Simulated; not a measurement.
# AuNa2Dy2, PBE: a self-consistent calculation at fixed positions

Program: an electronic-structure code (development build), plane waves with its own PAW datasets. The cell is disordered. It was generated, and needn't be a real material.

## Input

Lengths are in Å, energies in eV and positions fractional. Keys for the starting density, mixing and convergence are left out.

```yaml
crystal:
  lattice:
    - [4.64901, -0.559528, 0.385836]
    - [2.984437, 5.495584, -0.897953]
    - [0.542817, 0.114151, 4.140246]
  atoms:
    - { symbol: Au, position: [0.175443, 0.013033, 0.895182] }
    - { symbol: Na, position: [0.443204, 0.787538, 0.299] }
    - { symbol: Na, position: [0.942047, 0.39668, 0.290725] }
    - { symbol: Dy, position: [0.356803, 0.511012, 0.794508] }
    - { symbol: Dy, position: [0.774548, 0.025501, 0.520172] }
kpoints:
  mp_grid: { grid: [4, 3, 5], shift: [0.0, 0.5, 0.0] }
magnetization:
  spin_polarized: false
scf:
  occupations: { method: fermi_dirac }
  lower_state_search: "off"
hamiltonian:
  pseudopotentials: { kind: paw }
  xc: pbe
basis:
  ecutwfc: 420
```

## Result

- Free energy: -37323.4274 eV per cell, -7464.6855 eV per atom (its zero depends on the PAW datasets)
- Energy extrapolated to zero smearing: -37322.6593 eV per cell
- Valence electrons: 77
- k-points at the start of the run: 31
- Spin: not polarised

Electrons near each atom are the smooth valence density's integral over a sphere (radii in Å: Au 1.40, Na 1.40, Dy 1.40). The spheres may overlap, only waves up to 11 Å⁻¹ are summed, and the values aren't ionic charges.

| Atom | Electrons |
|---|---|
| Au 1 | 18.06 |
| Na 2 | 8.79 |
| Na 3 | 8.61 |
| Dy 4 | 18.00 |
| Dy 5 | 18.09 |

Long-wave Fourier components of the smooth valence density, as its integral over the cell times exp(-iG·r), in electrons:

| h k l | d, Å | Re | Im |
|---|---|---|---|
| 0 1 0 | 5.855 | 11.9 | 0.03 |
| 1 1 0 | 4.291 | 17.8 | -1.40 |
| 1 0 0 | 4.266 | -0.53 | -10.0 |
| 0 0 1 | 4.047 | -3.48 | 11.1 |
| 0 1 -1 | 3.571 | -8.63 | 0.37 |
| 1 0 1 | 3.372 | 16.1 | -29.7 |
| 1 1 1 | 3.176 | -13.1 | -0.67 |
| 0 1 1 | 3.130 | -3.64 | 0.86 |
| 1 2 0 | 2.988 | 6.08 | -2.77 |
| 1 -1 0 | 2.963 | 3.07 | 20.3 |
| 0 2 0 | 2.927 | 31.3 | 1.82 |
| 1 1 -1 | 2.757 | 17.5 | -26.6 |
| 1 -1 1 | 2.721 | 10.3 | 0.85 |
| 1 0 -1 | 2.635 | -12.7 | -16.9 |

This state isn't known to be the ground state.
